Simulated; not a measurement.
# B5Os3Ca2Ga, r2SCAN: a self-consistent calculation at fixed positions

Program: an electronic-structure code (development build), plane waves with its own PAW datasets. The cell is a crystal's, with a point defect. It was generated, and needn't be a real material.

## Input

Lengths are in Å, energies in eV and positions fractional. Keys for the starting density, mixing and convergence are left out.

```yaml
crystal:
  lattice:
    - [-0.028308, 4.189457, -0.05315]
    - [0.534515, -2.166562, 5.504893]
    - [7.12481, -2.141018, -0.087695]
  atoms:
    - { symbol: B, position: [0.376116, 0.004112, 0.294909] }
    - { symbol: B, position: [0.19071, 0.055653, 0.714711] }
    - { symbol: B, position: [0.480284, 0.991853, 0.879257] }
    - { symbol: B, position: [0.54714, 0.007637, 0.079999] }
    - { symbol: B, position: [0.678015, 0.527404, 0.511856] }
    - { symbol: Os, position: [0.878554, 0.848064, 0.397728] }
    - { symbol: Os, position: [0.58253, 0.136412, 0.606949] }
    - { symbol: Os, position: [0.955364, 0.007666, 0.957386] }
    - { symbol: Ca, position: [0.04506, 0.441317, 0.226811] }
    - { symbol: Ca, position: [0.332199, 0.543779, 0.763026] }
    - { symbol: Ga, position: [0.604183, 0.257274, 0.941447] }
kpoints:
  mp_grid: { grid: [5, 4, 3], shift: [0.0, 0.5, 0.5] }
magnetization:
  spin_polarized: false
scf:
  occupations: { method: gaussian, width: 0.1011 }
  lower_state_search: "off"
hamiltonian:
  pseudopotentials: { kind: paw }
  xc: r2scan
basis:
  ecutwfc: 500
```

## Result

- Free energy: -42399.4038 eV per cell, -3854.4913 eV per atom (its zero depends on the PAW datasets)
- Energy extrapolated to zero smearing: -42399.3942 eV per cell
- Valence electrons: 96
- k-points at the start of the run: 30
- Spin: not polarised

Electrons near each atom are the smooth valence density's integral over a sphere (radii in Å: B 1.15, Os 1.40, Ca 1.40, Ga 1.40). The spheres may overlap, only waves up to 11 Å⁻¹ are summed, and the values aren't ionic charges.

| Atom | Electrons |
|---|---|
| B 1 | 2.64 |
| B 2 | 3.50 |
| B 3 | 4.93 |
| B 4 | 3.94 |
| B 5 | 2.96 |
| Os 6 | 14.89 |
| Os 7 | 15.14 |
| Os 8 | 15.34 |
| Ca 9 | 8.50 |
| Ca 10 | 8.61 |
| Ga 11 | 14.11 |

Long-wave Fourier components of the smooth valence density, as its integral over the cell times exp(-iG·r), in electrons:

| h k l | d, Å | Re | Im |
|---|---|---|---|
| 0 0 1 | 7.089 | 4.58 | 9.33 |
| 0 1 0 | 5.485 | 21.0 | -12.4 |
| 0 1 1 | 4.512 | 14.1 | -8.21 |
| 0 1 -1 | 4.182 | -9.17 | -15.3 |
| 1 -1 -1 | 3.840 | -1.60 | 7.37 |
| 1 -1 0 | 3.764 | -1.21 | -4.10 |
| 1 0 0 | 3.759 | -1.07 | 13.9 |
| 1 0 -1 | 3.726 | -0.27 | 16.1 |
| 0 0 2 | 3.545 | 9.29 | 11.4 |
| 0 1 2 | 3.089 | 9.24 | -0.69 |
| 1 -1 -2 | 3.088 | 4.67 | -30.8 |
| 1 0 1 | 3.025 | 3.93 | -18.1 |
| 1 0 -2 | 2.974 | 4.39 | 8.29 |
| 1 -1 1 | 2.973 | 0.53 | -0.62 |

This state isn't known to be the ground state.
